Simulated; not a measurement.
# Na6P2S8, r2SCAN: a self-consistent calculation at fixed positions

Program: an electronic-structure code (development build), plane waves with its own PAW datasets. The cell is strained, with displaced atoms. It was generated, and needn't be a real material.

## Input

Lengths are in Å, energies in eV and positions fractional. Keys for the starting density, mixing and convergence are left out.

```yaml
crystal:
  lattice:
    - [7.15291, 0.149191, 0.048588]
    - [0.149191, 7.07403, 0.022506]
    - [0.049457, 0.022908, 7.354053]
  atoms:
    - { symbol: Na, position: [0.981841, 0.519788, 0.434914] }
    - { symbol: Na, position: [0.519595, 0.008462, 0.574547] }
    - { symbol: Na, position: [0.511583, 0.015736, 0.084475] }
    - { symbol: Na, position: [0.974911, 0.523652, 0.927923] }
    - { symbol: Na, position: [0.040996, 0.993808, 0.016994] }
    - { symbol: Na, position: [0.509039, 0.497572, 0.492661] }
    - { symbol: P, position: [0.990837, 0.004201, 0.48569] }
    - { symbol: P, position: [0.507373, 0.51517, 0.99386] }
    - { symbol: S, position: [0.302126, 0.343867, 0.162876] }
    - { symbol: S, position: [0.331562, 0.693656, 0.829722] }
    - { symbol: S, position: [0.689323, 0.652938, 0.184395] }
    - { symbol: S, position: [0.687427, 0.29915, 0.854335] }
    - { symbol: S, position: [0.81438, 0.150758, 0.340046] }
    - { symbol: S, position: [0.863976, 0.812191, 0.687018] }
    - { symbol: S, position: [0.15476, 0.860824, 0.331448] }
    - { symbol: S, position: [0.150411, 0.188388, 0.65877] }
kpoints:
  mp_grid: { grid: [3, 3, 3], shift: [0.0, 0.5, 0.5] }
magnetization:
  spin_polarized: false
scf:
  occupations: { method: fermi_dirac, width: 0.0363 }
  lower_state_search: "off"
hamiltonian:
  pseudopotentials: { kind: paw }
  xc: r2scan
basis:
  ecutwfc: 500
```

## Result

- Free energy: -17711.4557 eV per cell, -1106.9660 eV per atom (its zero depends on the PAW datasets)
- Energy extrapolated to zero smearing: -17711.4557 eV per cell
- Valence electrons: 112
- k-points at the start of the run: 14
- Spin: not polarised

Electrons near each atom are the smooth valence density's integral over a sphere (radii in Å: Na 1.40, P 1.39, S 1.32). The spheres may overlap, only waves up to 11 Å⁻¹ are summed, and the values aren't ionic charges.

| Atom | Electrons |
|---|---|
| Na 1 | 8.21 |
| Na 2 | 8.18 |
| Na 3 | 8.21 |
| Na 4 | 8.25 |
| Na 5 | 8.22 |
| Na 6 | 8.15 |
| P 7 | 5.67 |
| P 8 | 4.80 |
| S 9 | 5.25 |
| S 10 | 5.33 |
| S 11 | 5.34 |
| S 12 | 5.30 |
| S 13 | 5.60 |
| S 14 | 5.34 |
| S 15 | 5.68 |
| S 16 | 5.32 |

Long-wave Fourier components of the smooth valence density, as its integral over the cell times exp(-iG·r), in electrons:

| h k l | d, Å | Re | Im |
|---|---|---|---|
| 0 0 1 | 7.354 | -0.12 | -1.82 |
| 1 0 0 | 7.148 | 3.08 | 2.97 |
| 0 1 0 | 7.069 | 1.18 | 0.98 |
| 1 0 1 | 5.160 | 0.07 | -1.50 |
| 1 1 0 | 5.135 | -0.68 | 0.60 |
| 0 1 1 | 5.111 | -0.56 | -0.72 |
| 1 0 -1 | 5.092 | 0.19 | -2.76 |
| 0 1 -1 | 5.081 | 1.20 | 1.75 |
| 1 -1 0 | 4.924 | -1.26 | -6.41 |
| 1 1 1 | 4.238 | -0.01 | -2.29 |
| 1 1 -1 | 4.183 | 0.17 | -0.80 |
| 1 -1 1 | 4.101 | -2.27 | -5.78 |
| 1 -1 -1 | 4.082 | -0.43 | 0.50 |
| 0 0 2 | 3.677 | 21.5 | -0.34 |

This state isn't known to be the ground state.
